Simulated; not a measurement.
# Cs2Br6Mn2, a composed functional: a self-consistent calculation at fixed positions

Program: an electronic-structure code (development build), plane waves with its own PAW datasets. The cell is a known structure type with other elements put in, at an estimated volume. It was generated, and needn't be a real material.

## Input

Lengths are in Å, energies in eV and positions fractional. Keys for the starting density, mixing and convergence are left out.

```yaml
crystal:
  lattice:
    - [7.525979, 0.0, 0.0]
    - [-3.76299, 6.517691, 0.0]
    - [0.0, 0.0, 6.393866]
  atoms:
    - { symbol: Cs, position: [0.3333, 0.6667, 0.75] }
    - { symbol: Cs, position: [0.6666, 0.3333, 0.25] }
    - { symbol: Br, position: [0.1653, 0.8347, 0.25] }
    - { symbol: Br, position: [0.3306, 0.1653, 0.75] }
    - { symbol: Br, position: [0.1653, 0.3306, 0.25] }
    - { symbol: Br, position: [0.8347, 0.1653, 0.75] }
    - { symbol: Br, position: [0.6694, 0.8347, 0.25] }
    - { symbol: Br, position: [0.8347, 0.6694, 0.75] }
    - { symbol: Mn, position: [0.0, 0.0, 0.0] }
    - { symbol: Mn, position: [0.0, 0.0, 0.5] }
kpoints:
  mp_grid: { grid: [2, 2, 2], shift: [0, 0, 0] }
magnetization:
  spin_polarized: false
scf:
  occupations: { method: fermi_dirac }
hamiltonian:
  pseudopotentials: { kind: paw }
  xc: { exchange: pbe, correlation: pbe, exx: { coeff: 0.444 } }
total_charge: 1
basis:
  ecutwfc: 420
```

## Result

The hybrid ran on the mesh above. Its free energy and density were then corrected to a 3×3×3 mesh, by adding the change that a PBE run showed between the two meshes.

- Free energy: -35881.0189 eV per cell, -3588.1019 eV per atom (its zero depends on the PAW datasets)
- Valence electrons: 89
- k-points at the start of the run: 6
- Spin: not polarised

Electrons near each atom are the smooth valence density's integral over a sphere (radii in Å: Cs 1.40, Br 1.40, Mn 1.40). The spheres may overlap, only waves up to 11 Å⁻¹ are summed, and the values aren't ionic charges.

| Atom | Electrons |
|---|---|
| Cs 1 | 6.66 |
| Cs 2 | 6.66 |
| Br 3 | 6.06 |
| Br 4 | 6.06 |
| Br 5 | 6.06 |
| Br 6 | 6.06 |
| Br 7 | 6.06 |
| Br 8 | 6.06 |
| Mn 9 | 13.76 |
| Mn 10 | 13.76 |

Long-wave Fourier components of the smooth valence density, as its integral over the cell times exp(-iG·r), in electrons:

| h k l | d, Å | Re | Im |
|---|---|---|---|
| 0 1 0 | 6.518 | 26.3 | 0.00 |
| 1 0 0 | 6.518 | 26.3 | 0.00 |
| 1 -1 0 | 6.518 | 26.3 | 0.00 |
| 0 1 1 | 4.564 | -1.19 | 0.00 |
| 0 1 -1 | 4.564 | 1.19 | 0.00 |
| 1 0 1 | 4.564 | 1.19 | 0.00 |
| 1 0 -1 | 4.564 | -1.19 | 0.00 |
| 1 -1 1 | 4.564 | -1.19 | 0.00 |
| 1 -1 -1 | 4.564 | 1.19 | 0.00 |
| 1 -2 0 | 3.763 | 23.3 | 0.00 |
| 1 1 0 | 3.763 | 23.3 | 0.00 |
| 2 -1 0 | 3.763 | 23.3 | 0.01 |
| 0 2 0 | 3.259 | 8.02 | 0.00 |
| 2 0 0 | 3.259 | 8.02 | 0.00 |

This state isn't known to be the ground state.
